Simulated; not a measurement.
# MnF3K, r2SCAN +U: a self-consistent calculation at fixed positions

Program: an electronic-structure code (development build), plane waves with its own PAW datasets. The cell is strained, with displaced atoms. It was generated, and needn't be a real material.

## Input

Lengths are in Å, energies in eV and positions fractional. Keys for the starting density, mixing and convergence are left out.

```yaml
crystal:
  lattice:
    - [4.200654, -0.002188, -0.008632]
    - [-0.002188, 4.193272, -0.00206]
    - [-0.008632, -0.00206, 4.198253]
  atoms:
    - { symbol: Mn, position: [0.491081, 0.480664, 0.489185] }
    - { symbol: F, position: [0.991307, 0.499768, 0.512771] }
    - { symbol: F, position: [0.471648, 0.028416, 0.491787] }
    - { symbol: F, position: [0.517292, 0.487937, 0.977735] }
    - { symbol: K, position: [0.060144, 0.996968, 0.981171] }
kpoints:
  mp_grid: { grid: [4, 4, 4], shift: [0.5, 0.5, 0.0] }
magnetization:
  spin_polarized: true
scf:
  occupations: { method: fermi_dirac }
hamiltonian:
  pseudopotentials: { kind: paw }
  xc: r2scan
  hubbard:
    projectors: all-electron-ortho-atomic
    sites: [{ species: Mn, l: d, u_eff: 2.0 }]
    double_counting: amf
basis:
  ecutwfc: 500
```

## Result

- Free energy: -7881.7302 eV per cell, -1576.3460 eV per atom (its zero depends on the PAW datasets)
- Energy extrapolated to zero smearing: -7881.7302 eV per cell
- Valence electrons: 45
- k-points at the start of the run: 32
- Spin: collinear
- Total spin moment of the cell: about 5.0 μB

Electrons near each atom are the smooth valence density's integral over a sphere (radii in Å: Mn 1.40, F 0.96, K 1.40). The spheres may overlap, only waves up to 11 Å⁻¹ are summed, and the values aren't ionic charges. The spin moments are the program's own, from other spheres that don't overlap.

| Atom | Electrons | Spin moment, μB |
|---|---|---|
| Mn 1 | 14.34 | 3.99 |
| F 2 | 6.75 | 0.07 |
| F 3 | 6.78 | 0.08 |
| F 4 | 6.75 | 0.07 |
| K 5 | 7.82 | 0.00 |

Eigenvalues of the Hubbard occupation matrices (spin up; spin down):

- Mn 1 3d: 0.99 0.99 1.00 1.00 1.00; 0.03 0.03 0.04 0.08 0.09

Long-wave Fourier components of the smooth valence density, as its integral over the cell times exp(-iG·r), in electrons:

| h k l | d, Å | Re | Im |
|---|---|---|---|
| 1 0 0 | 4.201 | -12.2 | -3.13 |
| 0 0 1 | 4.198 | -11.9 | 1.01 |
| 0 1 0 | 4.193 | -11.9 | -2.94 |
| 1 0 -1 | 2.976 | 9.33 | -1.19 |
| 1 -1 0 | 2.969 | 9.61 | -5.85 |
| 0 1 -1 | 2.968 | 9.85 | 2.12 |
| 1 1 0 | 2.966 | 9.27 | -0.43 |
| 0 1 1 | 2.965 | 9.66 | 1.70 |
| 1 0 1 | 2.963 | 9.35 | 1.22 |
| 1 -1 -1 | 2.427 | 8.48 | -0.21 |
| 1 1 -1 | 2.427 | 8.92 | -3.26 |
| 1 -1 1 | 2.422 | 8.85 | 0.45 |
| 1 1 1 | 2.418 | 9.52 | -2.50 |
| 2 0 0 | 2.100 | 22.6 | -0.26 |

This state isn't known to be the ground state.
